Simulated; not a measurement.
# F6SrTl2Rh, a composed functional: a self-consistent calculation at fixed positions

Program: an electronic-structure code (development build), plane waves with its own PAW datasets. The cell is a known structure type with other elements put in, at an estimated volume. It was generated, and needn't be a real material.

## Input

Lengths are in Å, energies in eV and positions fractional. Keys for the starting density, mixing and convergence are left out.

```yaml
crystal:
  lattice:
    - [0.0, 4.416528, 4.416528]
    - [4.416528, 0.0, 4.416528]
    - [4.416528, 4.416528, 0.0]
  atoms:
    - { symbol: F, position: [0.767, 0.233, 0.233] }
    - { symbol: F, position: [0.233, 0.767, 0.233] }
    - { symbol: F, position: [0.233, 0.767, 0.767] }
    - { symbol: F, position: [0.767, 0.233, 0.767] }
    - { symbol: F, position: [0.233, 0.233, 0.767] }
    - { symbol: F, position: [0.767, 0.767, 0.233] }
    - { symbol: Sr, position: [0.5, 0.5, 0.5] }
    - { symbol: Tl, position: [0.25, 0.25, 0.25] }
    - { symbol: Tl, position: [0.75, 0.75, 0.75] }
    - { symbol: Rh, position: [0.0, 0.0, 0.0] }
kpoints:
  mp_grid: { grid: [4, 4, 4], shift: [0.0, 0.0, 0.0] }
magnetization:
  spin_polarized: false
scf:
  occupations: { method: fermi_dirac }
  lower_state_search: "off"
hamiltonian:
  pseudopotentials: { kind: paw }
  xc: { exchange: r2scan, correlation: pbe }
basis:
  ecutwfc: 500
```

## Result

- Free energy: -37747.2772 eV per cell, -3774.7277 eV per atom (its zero depends on the PAW datasets)
- Energy extrapolated to zero smearing: -37747.1905 eV per cell
- Valence electrons: 95
- k-points at the start of the run: 8
- Spin: not polarised

Electrons near each atom are the smooth valence density's integral over a sphere (radii in Å: F 0.96, Sr 1.40, Tl 1.40, Rh 1.40). The spheres may overlap, only waves up to 11 Å⁻¹ are summed, and the values aren't ionic charges.

| Atom | Electrons |
|---|---|
| F 1 | 6.75 |
| F 2 | 6.75 |
| F 3 | 6.75 |
| F 4 | 6.75 |
| F 5 | 6.75 |
| F 6 | 6.75 |
| Sr 7 | 8.15 |
| Tl 8 | 11.09 |
| Tl 9 | 11.09 |
| Rh 10 | 16.28 |

Long-wave Fourier components of the smooth valence density, as its integral over the cell times exp(-iG·r), in electrons:

| h k l | d, Å | Re | Im |
|---|---|---|---|
| 0 0 1 | 5.100 | 11.1 | 0.00 |
| 0 1 0 | 5.100 | 11.1 | 0.00 |
| 1 0 0 | 5.100 | 11.1 | 0.00 |
| 1 1 1 | 5.100 | 11.1 | 0.00 |
| 0 1 1 | 4.417 | 14.3 | 0.00 |
| 1 0 1 | 4.417 | 14.3 | 0.00 |
| 1 1 0 | 4.417 | 14.3 | 0.00 |
| 0 1 -1 | 3.123 | 19.5 | 0.00 |
| 1 0 -1 | 3.123 | 19.5 | 0.00 |
| 1 1 2 | 3.123 | 19.5 | 0.00 |
| 1 2 1 | 3.123 | 19.5 | 0.00 |
| 1 -1 0 | 3.123 | 19.5 | 0.00 |
| 2 1 1 | 3.123 | 19.5 | 0.00 |
| 0 1 2 | 2.663 | 4.50 | 0.00 |

This state isn't known to be the ground state.
